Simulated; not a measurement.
# Pt4Al2Na4, r2SCAN: a self-consistent calculation at fixed positions

Program: an electronic-structure code (development build), plane waves with its own PAW datasets. The cell is a known structure type with other elements put in, at an estimated volume. It was generated, and needn't be a real material.

## Input

Lengths are in Å, energies in eV and positions fractional. Keys for the starting density, mixing and convergence are left out.

```yaml
crystal:
  lattice:
    - [4.682817, 2.742199, 0.0]
    - [4.682817, -2.742199, 0.0]
    - [1.521438, 0.0, -7.226622]
  atoms:
    - { symbol: Pt, position: [0.26294, 0.99504, 0.99585] }
    - { symbol: Pt, position: [0.00496, 0.73706, 0.50415] }
    - { symbol: Pt, position: [0.73706, 0.00496, 0.00415] }
    - { symbol: Pt, position: [0.99504, 0.26294, 0.49585] }
    - { symbol: Al, position: [0.1086, 0.8914, 0.75] }
    - { symbol: Al, position: [0.8914, 0.1086, 0.25] }
    - { symbol: Na, position: [0.48166, 0.21886, 0.64868] }
    - { symbol: Na, position: [0.78114, 0.51834, 0.85132] }
    - { symbol: Na, position: [0.51834, 0.78114, 0.35132] }
    - { symbol: Na, position: [0.21886, 0.48166, 0.14868] }
kpoints:
  mp_grid: { grid: [4, 4, 3], shift: [0.0, 0.0, 0.0] }
magnetization:
  spin_polarized: false
scf:
  occupations: { method: fermi_dirac, width: 0.0251 }
  lower_state_search: "off"
hamiltonian:
  pseudopotentials: { kind: paw }
  xc: r2scan
basis:
  ecutwfc: 500
```

## Result

- Free energy: -57187.4701 eV per cell, -5718.7470 eV per atom (its zero depends on the PAW datasets)
- Energy extrapolated to zero smearing: -57187.4659 eV per cell
- Valence electrons: 114
- k-points at the start of the run: 17
- Spin: not polarised

Electrons near each atom are the smooth valence density's integral over a sphere (radii in Å: Pt 1.40, Al 1.40, Na 1.40). The spheres may overlap, only waves up to 11 Å⁻¹ are summed, and the values aren't ionic charges.

| Atom | Electrons |
|---|---|
| Pt 1 | 17.20 |
| Pt 2 | 17.20 |
| Pt 3 | 17.20 |
| Pt 4 | 17.20 |
| Al 5 | 2.64 |
| Al 6 | 2.64 |
| Na 7 | 8.44 |
| Na 8 | 8.44 |
| Na 9 | 8.44 |
| Na 10 | 8.44 |

Long-wave Fourier components of the smooth valence density, as its integral over the cell times exp(-iG·r), in electrons:

| h k l | d, Å | Re | Im |
|---|---|---|---|
| 0 1 0 | 4.706 | 17.0 | 0.00 |
| 1 0 0 | 4.706 | 17.0 | 0.00 |
| 1 1 0 | 4.582 | -9.29 | 0.00 |
| 0 1 1 | 4.149 | 27.3 | 0.00 |
| 1 0 1 | 4.149 | -27.3 | 0.00 |
| 0 1 -1 | 3.766 | 9.65 | 0.00 |
| 1 0 -1 | 3.766 | -9.65 | 0.00 |
| 0 0 2 | 3.613 | 40.5 | 0.00 |
| 1 1 2 | 3.173 | 26.4 | 0.00 |
| 0 1 2 | 3.025 | 9.58 | 0.00 |
| 1 0 2 | 3.025 | 9.58 | 0.00 |
| 1 -1 0 | 2.742 | -6.21 | 0.00 |
| 0 1 -2 | 2.730 | 33.0 | 0.00 |
| 1 0 -2 | 2.730 | 33.0 | 0.00 |

This state isn't known to be the ground state.
